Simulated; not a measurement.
# Li4K4Se4, r2SCAN: a self-consistent calculation at fixed positions

Program: an electronic-structure code (development build), plane waves with its own PAW datasets. The cell is a slab in vacuum. It was generated, and needn't be a real material.

## Input

Lengths are in Å, energies in eV and positions fractional. Keys for the starting density, mixing and convergence are left out.

```yaml
crystal:
  lattice:
    - [4.502235, 0.0, 0.0]
    - [-0.248779, -7.001566, 0.0]
    - [0.0, 0.0, 25.67765796]
  atoms:
    - { symbol: Li, position: [0.73224, 0.981526, 0.45691515] }
    - { symbol: Li, position: [0.714694, 0.00273, 0.62994685] }
    - { symbol: Li, position: [0.237698, 0.990931, 0.3756945] }
    - { symbol: Li, position: [0.226947, 0.997991, 0.54675984] }
    - { symbol: K, position: [0.216987, 0.641716, 0.45952958] }
    - { symbol: K, position: [0.187584, 0.626574, 0.63160871] }
    - { symbol: K, position: [0.724404, 0.352911, 0.36839129] }
    - { symbol: K, position: [0.747261, 0.30336, 0.54084549] }
    - { symbol: Se, position: [0.277169, 0.216868, 0.46722572] }
    - { symbol: Se, position: [0.201812, 0.197345, 0.63094363] }
    - { symbol: Se, position: [0.699013, 0.794005, 0.37865337] }
    - { symbol: Se, position: [0.777723, 0.801951, 0.53559113] }
kpoints:
  mp_grid: { grid: [4, 3, 1], shift: [0.0, 0.5, 0.0] }
magnetization:
  spin_polarized: false
scf:
  occupations: { method: fermi_dirac }
hamiltonian:
  pseudopotentials: { kind: paw }
  xc: r2scan
basis:
  ecutwfc: 500
```

## Result

- Free energy: -28916.8015 eV per cell, -2409.7335 eV per atom (its zero depends on the PAW datasets)
- Energy extrapolated to zero smearing: -28916.8015 eV per cell
- Valence electrons: 112
- k-points at the start of the run: 7
- Spin: not polarised

Electrons near each atom are the smooth valence density's integral over a sphere (radii in Å: Li 1.40, K 1.40, Se 1.40). The spheres may overlap, only waves up to 11 Å⁻¹ are summed, and the values aren't ionic charges.

| Atom | Electrons |
|---|---|
| Li 1 | 2.90 |
| Li 2 | 2.56 |
| Li 3 | 2.55 |
| Li 4 | 2.85 |
| K 5 | 7.91 |
| K 6 | 7.83 |
| K 7 | 7.83 |
| K 8 | 7.91 |
| Se 9 | 15.13 |
| Se 10 | 15.06 |
| Se 11 | 15.08 |
| Se 12 | 15.12 |

Long-wave Fourier components of the smooth valence density, as the integral over the cell of the density times exp(-iG·r), in electrons:

| h k l | d, Å | Re | Im |
|---|---|---|---|
| 0 0 1 | 25.678 | -92.6 | 1.13 |
| 0 0 2 | 12.839 | 46.5 | -0.62 |
| 0 0 3 | 8.559 | -1.12 | -1.43 |
| 0 1 0 | 7.002 | 9.80 | -1.74 |
| 0 1 1 | 6.755 | 1.13 | 2.36 |
| 0 1 -1 | 6.755 | -18.2 | -0.33 |
| 0 0 4 | 6.419 | -20.0 | 3.12 |
| 0 1 2 | 6.147 | -6.56 | -1.74 |
| 0 1 -2 | 6.147 | 17.4 | 2.37 |
| 0 1 3 | 5.419 | 2.57 | 1.56 |
| 0 1 -3 | 5.419 | -6.15 | -2.61 |
| 0 0 5 | 5.136 | 11.7 | -2.50 |
| 0 1 4 | 4.732 | 8.51 | -3.21 |
| 0 1 -4 | 4.732 | -10.0 | 0.72 |

This state isn't known to be the ground state.
